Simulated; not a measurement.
# Y4Er2, r2SCAN: a self-consistent calculation at fixed positions

Program: an electronic-structure code (development build), plane waves with its own PAW datasets. The cell is a known structure type with other elements put in, at an estimated volume. It was generated, and needn't be a real material.

## Input

Lengths are in Å, energies in eV and positions fractional. Keys for the starting density, mixing and convergence are left out.

```yaml
crystal:
  lattice:
    - [0.0, 4.51333667, 4.51333667]
    - [4.51333667, 0.0, 4.51333667]
    - [4.51333667, 4.51333667, 0.0]
  atoms:
    - { symbol: "Y", position: [0.625, 0.625, 0.625] }
    - { symbol: "Y", position: [0.125, 0.625, 0.625] }
    - { symbol: "Y", position: [0.625, 0.625, 0.125] }
    - { symbol: "Y", position: [0.625, 0.125, 0.625] }
    - { symbol: Er, position: [0.0, 0.0, 0.0], spin: 3.0 }
    - { symbol: Er, position: [0.25, 0.25, 0.25], spin: -3.0 }
kpoints:
  mp_grid: { grid: [4, 4, 4], shift: [0.0, 0.0, 0.0] }
magnetization:
  spin_polarized: true
scf:
  occupations: { method: fermi_dirac }
hamiltonian:
  pseudopotentials: { kind: paw }
  xc: r2scan
basis:
  ecutwfc: 500
```

## Result

- Free energy: -39636.4490 eV per cell, -6606.0748 eV per atom (its zero depends on the PAW datasets)
- Energy extrapolated to zero smearing: -39636.2801 eV per cell
- Valence electrons: 88
- k-points at the start of the run: 36 (the crystal's symmetry wasn't imposed)
- Spin: collinear
- Total spin moment of the cell: about 0.0 μB

Electrons near each atom are the smooth valence density's integral over a sphere (radii in Å: Y 1.40, Er 1.40). The spheres may overlap, only waves up to 11 Å⁻¹ are summed, and the values aren't ionic charges. The spin moments are the program's own, from other spheres that don't overlap.

| Atom | Electrons | Spin moment, μB |
|---|---|---|
| Y 1 | 9.01 | 0.00 |
| Y 2 | 9.01 | 0.00 |
| Y 3 | 9.01 | 0.00 |
| Y 4 | 9.01 | 0.00 |
| Er 5 | 19.70 | 3.26 |
| Er 6 | 19.70 | -3.26 |

Long-wave Fourier components of the smooth valence density, as its integral over the cell times exp(-iG·r), in electrons:

| h k l | d, Å | Re | Im |
|---|---|---|---|
| 0 0 1 | 5.212 | 6.90 | -6.90 |
| 0 1 0 | 5.212 | 6.90 | -6.90 |
| 1 0 0 | 5.212 | 6.90 | -6.90 |
| 1 1 1 | 5.212 | 6.90 | 6.90 |
| 0 1 -1 | 3.191 | 29.9 | 0.00 |
| 1 0 -1 | 3.191 | 29.9 | 0.00 |
| 1 1 2 | 3.191 | 29.9 | 0.00 |
| 1 -1 0 | 3.191 | 29.9 | 0.00 |
| 1 2 1 | 3.191 | 29.9 | 0.00 |
| 2 1 1 | 3.191 | 29.9 | 0.00 |
| 0 1 2 | 2.722 | 19.9 | 19.9 |
| 0 2 1 | 2.722 | 19.9 | 19.9 |
| 1 0 2 | 2.722 | 19.9 | 19.9 |
| 1 1 -1 | 2.722 | 19.9 | -19.9 |

This state isn't known to be the ground state. An open f shell has many self-consistent states, and a run often ends in a higher one.
